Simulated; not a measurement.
# VAsF4, PBE with spin-orbit coupling: a self-consistent calculation at fixed positions

Program: an electronic-structure code (development build), plane waves with its own PAW datasets. The cell is a known structure type with other elements put in, then strained and with its atoms displaced. It was generated, and needn't be a real material.

## Input

Lengths are in Å, energies in eV and positions fractional. Keys for the starting density, mixing and convergence are left out.

```yaml
crystal:
  lattice:
    - [-2.59374, 2.613807, 3.66824]
    - [2.518057, -2.56044, 3.573008]
    - [2.528564, 2.495264, -3.628858]
  atoms:
    - { symbol: V, position: [0.976451, 0.961527, 0.916647], spin: 2, spin_axis: [0.49792, 0.49136, -0.71459] }
    - { symbol: As, position: [0.215781, 0.771631, 0.518277] }
    - { symbol: F, position: [0.398337, 0.323381, 0.520011] }
    - { symbol: F, position: [0.647296, 0.136168, 0.037341] }
    - { symbol: F, position: [0.873622, 0.874763, 0.489643] }
    - { symbol: F, position: [0.093271, 0.579836, 0.960184] }
kpoints:
  mp_grid: { grid: [4, 5, 5], shift: [0.0, 0.5, 0.0] }
magnetization:
  noncollinear: true
  spin_orbit: true
scf:
  occupations: { method: fermi_dirac, width: 0.0141 }
hamiltonian:
  pseudopotentials: { kind: paw_fr }
  xc: pbe
basis:
  ecutwfc: 420
```

## Result

- Free energy: -10999.0950 eV per cell, -1833.1825 eV per atom (its zero depends on the PAW datasets)
- Energy extrapolated to zero smearing: -10999.0943 eV per cell
- Valence electrons: 56
- k-points at the start of the run: 100
- Spin: spinor wavefunctions
- Total spin moment of the cell: about (0.8, 0.8, -2.0) μB

Electrons near each atom are the smooth valence density's integral over a sphere (radii in Å: V 1.40, As 1.40, F 0.96). The spheres may overlap, only waves up to 11 Å⁻¹ are summed, and the values aren't ionic charges. The spin moments are the program's own, under a smooth weight round each atom that overlaps its neighbours', so an atom can show some of a neighbour's spin and they needn't add up to the total.

| Atom | Electrons | Spin moment (x, y, z), μB |
|---|---|---|
| V 1 | 12.42 | 0.43, 0.65, -1.90 |
| As 2 | 14.07 | 0.10, 0.01, 0.17 |
| F 3 | 6.60 | 0.03, 0.01, 0.00 |
| F 4 | 6.65 | 0.04, 0.04, -0.07 |
| F 5 | 6.84 | 0.07, 0.08, -0.19 |
| F 6 | 6.65 | 0.03, 0.03, -0.06 |

Long-wave Fourier components of the smooth valence density, as its integral over the cell times exp(-iG·r), in electrons:

| h k l | d, Å | Re | Im |
|---|---|---|---|
| 1 0 0 | 4.202 | 12.9 | -7.95 |
| 1 0 -1 | 4.181 | 4.63 | 6.92 |
| 0 1 -1 | 4.145 | 7.26 | -11.8 |
| 0 1 0 | 4.098 | 11.2 | 10.9 |
| 1 -1 0 | 3.636 | -1.95 | -6.47 |
| 1 1 -1 | 3.620 | -1.56 | -3.26 |
| 0 0 1 | 3.544 | -3.10 | 6.36 |
| 2 0 -1 | 2.599 | 14.4 | -16.9 |
| 1 -1 1 | 2.554 | -3.08 | 8.22 |
| 1 1 -2 | 2.538 | 11.5 | 17.1 |
| 0 2 -1 | 2.533 | 21.2 | -19.7 |
| 1 1 0 | 2.526 | 13.5 | 22.4 |
| 1 -1 -1 | 2.522 | -5.11 | 2.45 |
| 2 -1 0 | 2.208 | -0.14 | 8.52 |

This state isn't known to be the ground state.
